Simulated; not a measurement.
# Ca2Ni2N2, a composed functional: a self-consistent calculation at fixed positions

Program: an electronic-structure code (development build), plane waves with its own PAW datasets. The cell matches entry 1005001 of the Crystallography Open Database, at 1.044 times its volume per atom.

## Input

Lengths are in Å, energies in eV and positions fractional. Keys for the starting density, mixing and convergence are left out.

```yaml
crystal:
  lattice:
    - [3.632188, 0.0, 0.0]
    - [0.0, 3.632188, 0.0]
    - [0.0, 0.0, 7.109997]
  atoms:
    - { symbol: Ca, position: [0.0, 0.0, 0.25] }
    - { symbol: Ca, position: [0.0, 0.0, 0.75] }
    - { symbol: Ni, position: [0.5, 0.5, 0.0] }
    - { symbol: Ni, position: [0.5, 0.5, 0.5] }
    - { symbol: "N", position: [0.0, 0.5, 0.0] }
    - { symbol: "N", position: [0.5, 0.0, 0.5] }
kpoints:
  mp_grid: { grid: [3, 3, 2], shift: [0, 0, 0] }
magnetization:
  spin_polarized: false
scf:
  occupations: { method: gaussian, width: 0.0127 }
hamiltonian:
  pseudopotentials: { kind: paw }
  xc:
    exchange: pbe
    correlation: pbe
    exx: { coeff: 0.495, omega: 0.102 }
basis:
  ecutwfc: 420
```

## Result

The hybrid ran on the mesh above. Its free energy and density were then corrected to a 5×5×3 mesh, by adding the change that a PBE run showed between the two meshes.

- Free energy: -16079.4133 eV per cell, -2679.9022 eV per atom (its zero depends on the PAW datasets)
- Valence electrons: 66
- k-points at the start of the run: 6
- Spin: not polarised

Electrons near each atom are the smooth valence density's integral over a sphere (radii in Å: Ca 1.40, Ni 1.38, N 1.02). The spheres may overlap, only waves up to 11 Å⁻¹ are summed, and the values aren't ionic charges.

| Atom | Electrons |
|---|---|
| Ca 1 | 8.54 |
| Ca 2 | 8.54 |
| Ni 3 | 18.29 |
| Ni 4 | 18.29 |
| N 5 | 4.94 |
| N 6 | 4.94 |

Long-wave Fourier components of the smooth valence density, as its integral over the cell times exp(-iG·r), in electrons:

| h k l | d, Å | Re | Im |
|---|---|---|---|
| 0 1 0 | 3.632 | -16.7 | 0.00 |
| 1 0 0 | 3.632 | -16.7 | 0.00 |
| 0 0 2 | 3.555 | 24.4 | 0.00 |
| 0 1 1 | 3.235 | -7.41 | 0.00 |
| 0 1 -1 | 3.235 | -7.41 | 0.00 |
| 1 0 1 | 3.235 | 7.41 | 0.00 |
| 1 0 -1 | 3.235 | 7.41 | 0.00 |
| 1 1 0 | 2.568 | 29.1 | 0.00 |
| 1 -1 0 | 2.568 | 29.1 | 0.00 |
| 0 1 2 | 2.541 | -34.6 | 0.00 |
| 0 1 -2 | 2.541 | -34.6 | 0.00 |
| 1 0 2 | 2.541 | -34.6 | 0.00 |
| 1 0 -2 | 2.541 | -34.6 | 0.00 |
| 1 1 2 | 2.082 | 9.80 | 0.00 |

This state isn't known to be the ground state.
